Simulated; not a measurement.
# AlTaGe4, r2SCAN: a self-consistent calculation at fixed positions

Program: an electronic-structure code (development build), plane waves with its own PAW datasets. The cell is a crystal's, with a point defect. It was generated, and needn't be a real material.

## Input

Lengths are in Å, energies in eV and positions fractional. Keys for the starting density, mixing and convergence are left out.

```yaml
crystal:
  lattice:
    - [3.496079, -0.008567, 0.000741]
    - [-0.008567, 3.49186, 0.002973]
    - [0.001644, 0.006596, 7.673821]
  atoms:
    - { symbol: Al, position: [0.311915, 0.238911, 0.206539] }
    - { symbol: Ta, position: [0.681417, 0.822209, 0.72252] }
    - { symbol: Ge, position: [0.729609, 0.297479, 0.004598] }
    - { symbol: Ge, position: [0.277782, 0.756369, 0.99251] }
    - { symbol: Ge, position: [0.199222, 0.218421, 0.607781] }
    - { symbol: Ge, position: [0.856968, 0.713171, 0.373119] }
kpoints:
  mp_grid: { grid: [5, 5, 3], shift: [0.0, 0.5, 0.0] }
magnetization:
  spin_polarized: false
scf:
  occupations: { method: fermi_dirac, width: 0.0687 }
  lower_state_search: "off"
hamiltonian:
  pseudopotentials: { kind: paw }
  xc: r2scan
basis:
  ecutwfc: 500
```

## Result

- Free energy: -27692.1782 eV per cell, -4615.3630 eV per atom (its zero depends on the PAW datasets)
- Energy extrapolated to zero smearing: -27692.1532 eV per cell
- Valence electrons: 72
- k-points at the start of the run: 38
- Spin: not polarised

Electrons near each atom are the smooth valence density's integral over a sphere (radii in Å: Al 1.40, Ta 1.40, Ge 1.40). The spheres may overlap, only waves up to 11 Å⁻¹ are summed, and the values aren't ionic charges.

| Atom | Electrons |
|---|---|
| Al 1 | 2.71 |
| Ta 2 | 11.47 |
| Ge 3 | 13.74 |
| Ge 4 | 13.71 |
| Ge 5 | 13.33 |
| Ge 6 | 12.92 |

Long-wave Fourier components of the smooth valence density, as its integral over the cell times exp(-iG·r), in electrons:

| h k l | d, Å | Re | Im |
|---|---|---|---|
| 0 0 1 | 7.674 | 5.43 | 8.23 |
| 0 0 2 | 3.837 | 15.1 | -2.88 |
| 1 0 0 | 3.496 | 3.03 | 4.56 |
| 0 1 0 | 3.492 | 0.53 | 6.46 |
| 1 0 1 | 3.182 | -3.96 | -4.50 |
| 1 0 -1 | 3.181 | -14.8 | 5.94 |
| 0 1 1 | 3.180 | 2.52 | 6.03 |
| 0 1 -1 | 3.176 | -8.56 | -6.06 |
| 1 0 2 | 2.585 | -12.3 | -2.80 |
| 0 1 2 | 2.585 | -21.0 | -10.5 |
| 1 0 -2 | 2.584 | 12.1 | -9.86 |
| 0 1 -2 | 2.580 | 12.9 | -1.71 |
| 0 0 3 | 2.558 | 30.2 | -2.22 |
| 1 -1 0 | 2.477 | 0.68 | -4.24 |

This state isn't known to be the ground state.
